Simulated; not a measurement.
# Pt6Hf2, a composed functional: a self-consistent calculation at fixed positions

Program: an electronic-structure code (development build), plane waves with its own PAW datasets. The cell is a known structure type with other elements put in, at an estimated volume. It was generated, and needn't be a real material.

## Input

Lengths are in Å, energies in eV and positions fractional. Keys for the starting density, mixing and convergence are left out.

```yaml
crystal:
  lattice:
    - [5.861599, 0.0, 0.0]
    - [-2.9308, 5.076295, 0.0]
    - [0.0, 0.0, 4.751329]
  atoms:
    - { symbol: Pt, position: [0.829, 0.658, 0.25] }
    - { symbol: Pt, position: [0.171, 0.829, 0.75] }
    - { symbol: Pt, position: [0.342, 0.171, 0.25] }
    - { symbol: Pt, position: [0.171, 0.342, 0.75] }
    - { symbol: Pt, position: [0.829, 0.171, 0.25] }
    - { symbol: Pt, position: [0.658, 0.829, 0.75] }
    - { symbol: Hf, position: [0.3333, 0.6667, 0.25] }
    - { symbol: Hf, position: [0.6666, 0.3333, 0.75] }
kpoints:
  mp_grid: { grid: [2, 2, 3], shift: [0, 0, 0] }
magnetization:
  spin_polarized: false
scf:
  occupations: { method: fermi_dirac }
hamiltonian:
  pseudopotentials: { kind: paw }
  xc:
    exchange: pbe
    correlation: pbe
    exx: [{ coeff: 0.262, omega: 0.966 }, { coeff: 0.034 }]
basis:
  ecutwfc: 420
```

## Result

The hybrid ran on the mesh above. Its free energy and density were then corrected to a 4×4×4 mesh, by adding the change that a PBE run showed between the two meshes.

- Free energy: -106599.3043 eV per cell, -13324.9130 eV per atom (its zero depends on the PAW datasets)
- Valence electrons: 160
- k-points at the start of the run: 6
- Spin: not polarised

Electrons near each atom are the smooth valence density's integral over a sphere (radii in Å: Pt 1.40, Hf 1.40). The spheres may overlap, only waves up to 11 Å⁻¹ are summed, and the values aren't ionic charges.

| Atom | Electrons |
|---|---|
| Pt 1 | 16.98 |
| Pt 2 | 16.98 |
| Pt 3 | 16.98 |
| Pt 4 | 16.98 |
| Pt 5 | 16.98 |
| Pt 6 | 16.98 |
| Hf 7 | 23.85 |
| Hf 8 | 23.85 |

Long-wave Fourier components of the smooth valence density, as its integral over the cell times exp(-iG·r), in electrons:

| h k l | d, Å | Re | Im |
|---|---|---|---|
| 0 1 0 | 5.076 | -9.92 | 0.00 |
| 1 0 0 | 5.076 | -9.94 | -0.01 |
| 1 -1 0 | 5.076 | -9.94 | -0.01 |
| 0 1 1 | 3.469 | 10.1 | 0.00 |
| 0 1 -1 | 3.469 | -10.1 | 0.00 |
| 1 0 1 | 3.469 | -10.1 | -0.01 |
| 1 0 -1 | 3.469 | 10.1 | 0.01 |
| 1 -1 1 | 3.469 | 10.1 | 0.01 |
| 1 -1 -1 | 3.469 | -10.1 | -0.01 |
| 1 1 0 | 2.931 | 12.9 | 0.01 |
| 1 -2 0 | 2.931 | 12.9 | 0.01 |
| 2 -1 0 | 2.931 | 12.9 | 0.02 |
| 0 2 0 | 2.538 | -42.4 | 0.00 |
| 2 0 0 | 2.538 | -42.4 | -0.01 |

This state isn't known to be the ground state.
